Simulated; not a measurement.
# SiO3, r2SCAN: a self-consistent calculation at fixed positions

Program: an electronic-structure code (development build), plane waves with its own PAW datasets. The cell is a known structure type with other elements put in, then strained and with its atoms displaced. It was generated, and needn't be a real material.

## Input

Lengths are in Å, energies in eV and positions fractional. Keys for the starting density, mixing and convergence are left out.

```yaml
crystal:
  lattice:
    - [3.770263, 0.007984, -0.003118]
    - [0.007984, 3.727446, 0.020113]
    - [-0.003118, 0.020113, 3.741335]
  atoms:
    - { symbol: Si, position: [0.975072, 0.976128, 0.991395] }
    - { symbol: O, position: [0.493446, 0.984864, 0.974478] }
    - { symbol: O, position: [0.00071, 0.488274, 0.011406] }
    - { symbol: O, position: [0.993909, 0.003038, 0.498681] }
kpoints:
  mp_grid: { grid: [5, 5, 5], shift: [0.0, 0.5, 0.5] }
magnetization:
  spin_polarized: false
scf:
  occupations: { method: cold, width: 0.077 }
  lower_state_search: "off"
hamiltonian:
  pseudopotentials: { kind: paw }
  xc: r2scan
basis:
  ecutwfc: 500
```

## Result

- Free energy: -2341.2168 eV per cell, -585.3042 eV per atom (its zero depends on the PAW datasets)
- Energy extrapolated to zero smearing: -2341.2154 eV per cell
- Valence electrons: 22
- k-points at the start of the run: 63
- Spin: not polarised

Electrons near each atom are the smooth valence density's integral over a sphere (radii in Å: Si 1.40, O 0.95). The spheres may overlap, only waves up to 11 Å⁻¹ are summed, and the values aren't ionic charges.

| Atom | Electrons |
|---|---|
| Si 1 | 4.79 |
| O 2 | 5.56 |
| O 3 | 5.58 |
| O 4 | 5.56 |

Long-wave Fourier components of the smooth valence density, as its integral over the cell times exp(-iG·r), in electrons:

| h k l | d, Å | Re | Im |
|---|---|---|---|
| 1 0 0 | 3.770 | 6.28 | 0.19 |
| 0 0 1 | 3.741 | 6.20 | 0.47 |
| 0 1 0 | 3.727 | 6.22 | 0.22 |
| 1 0 -1 | 2.658 | -3.50 | 0.70 |
| 1 1 0 | 2.656 | -3.51 | -0.55 |
| 0 1 1 | 2.655 | -3.68 | 1.18 |
| 1 0 1 | 2.653 | -3.46 | -1.15 |
| 1 -1 0 | 2.645 | -3.51 | 0.77 |
| 0 1 -1 | 2.626 | -3.49 | -0.67 |
| 1 1 1 | 2.173 | -9.63 | -0.95 |
| 1 -1 -1 | 2.169 | -9.65 | 0.55 |
| 1 1 -1 | 2.159 | -9.67 | -0.36 |
| 1 -1 1 | 2.151 | -9.60 | -0.05 |
| 2 0 0 | 1.885 | 8.13 | 0.41 |

This state isn't known to be the ground state.
